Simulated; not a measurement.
# BaB2O5Cu, RPBE: a self-consistent calculation at fixed positions

Program: an electronic-structure code (development build), plane waves with its own PAW datasets. The cell is strained, with displaced atoms. It was generated, and needn't be a real material.

## Input

Lengths are in Å, energies in eV and positions fractional. Keys for the starting density, mixing and convergence are left out.

```yaml
crystal:
  lattice:
    - [3.237031, 4.211117, 0.116973]
    - [3.505333, -4.400963, -0.056213]
    - [0.404594, -0.087041, -4.082909]
  atoms:
    - { symbol: Ba, position: [0.02783, 0.015471, 0.968793] }
    - { symbol: B, position: [0.483336, 0.868347, 0.617313] }
    - { symbol: B, position: [0.132447, 0.519058, 0.395778] }
    - { symbol: O, position: [0.225686, 0.750929, 0.485451] }
    - { symbol: O, position: [0.525955, 0.0883, 0.779465] }
    - { symbol: O, position: [0.8771, 0.453289, 0.261678] }
    - { symbol: O, position: [0.641702, 0.754687, 0.522222] }
    - { symbol: O, position: [0.254066, 0.322463, 0.47283] }
    - { symbol: Cu, position: [0.588278, 0.414643, 0.471863] }
kpoints:
  mp_grid: { grid: [4, 4, 5], shift: [0.0, 0.5, 0.5] }
magnetization:
  spin_polarized: false
scf:
  occupations: { method: fermi_dirac }
  lower_state_search: "off"
hamiltonian:
  pseudopotentials: { kind: paw }
  xc: rpbe
basis:
  ecutwfc: 420
```

## Result

- Free energy: -15754.6642 eV per cell, -1750.5182 eV per atom (its zero depends on the PAW datasets)
- Energy extrapolated to zero smearing: -15754.5999 eV per cell
- Valence electrons: 65
- k-points at the start of the run: 40
- Spin: not polarised

Electrons near each atom are the smooth valence density's integral over a sphere (radii in Å: Ba 1.40, B 1.15, O 0.95, Cu 1.40). The spheres may overlap, only waves up to 11 Å⁻¹ are summed, and the values aren't ionic charges.

| Atom | Electrons |
|---|---|
| Ba 1 | 7.38 |
| B 2 | 5.33 |
| B 3 | 4.92 |
| O 4 | 5.99 |
| O 5 | 5.79 |
| O 6 | 5.89 |
| O 7 | 6.01 |
| O 8 | 5.92 |
| Cu 9 | 20.04 |

Long-wave Fourier components of the smooth valence density, as the integral over the cell of the density times exp(-iG·r), in electrons:

| h k l | d, Å | Re | Im |
|---|---|---|---|
| 0 1 0 | 5.436 | -11.5 | -6.07 |
| 1 0 0 | 5.152 | -12.9 | 4.27 |
| 1 -1 0 | 4.298 | 4.47 | -12.3 |
| 0 0 1 | 4.084 | -28.2 | -2.38 |
| 0 1 1 | 3.427 | 18.8 | 14.3 |
| 1 1 0 | 3.354 | 8.08 | -2.44 |
| 1 0 1 | 3.271 | 19.7 | -8.89 |
| 1 0 -1 | 3.134 | 15.6 | 4.86 |
| 0 1 -1 | 3.124 | 21.0 | -12.3 |
| 1 -1 -1 | 3.020 | -2.57 | 7.30 |
| 1 -1 1 | 2.904 | -8.25 | 6.34 |
| 0 2 0 | 2.718 | 4.56 | 14.6 |
| 1 1 1 | 2.711 | -12.2 | -3.07 |
| 1 -2 0 | 2.689 | 4.83 | 15.2 |

This state isn't known to be the ground state.
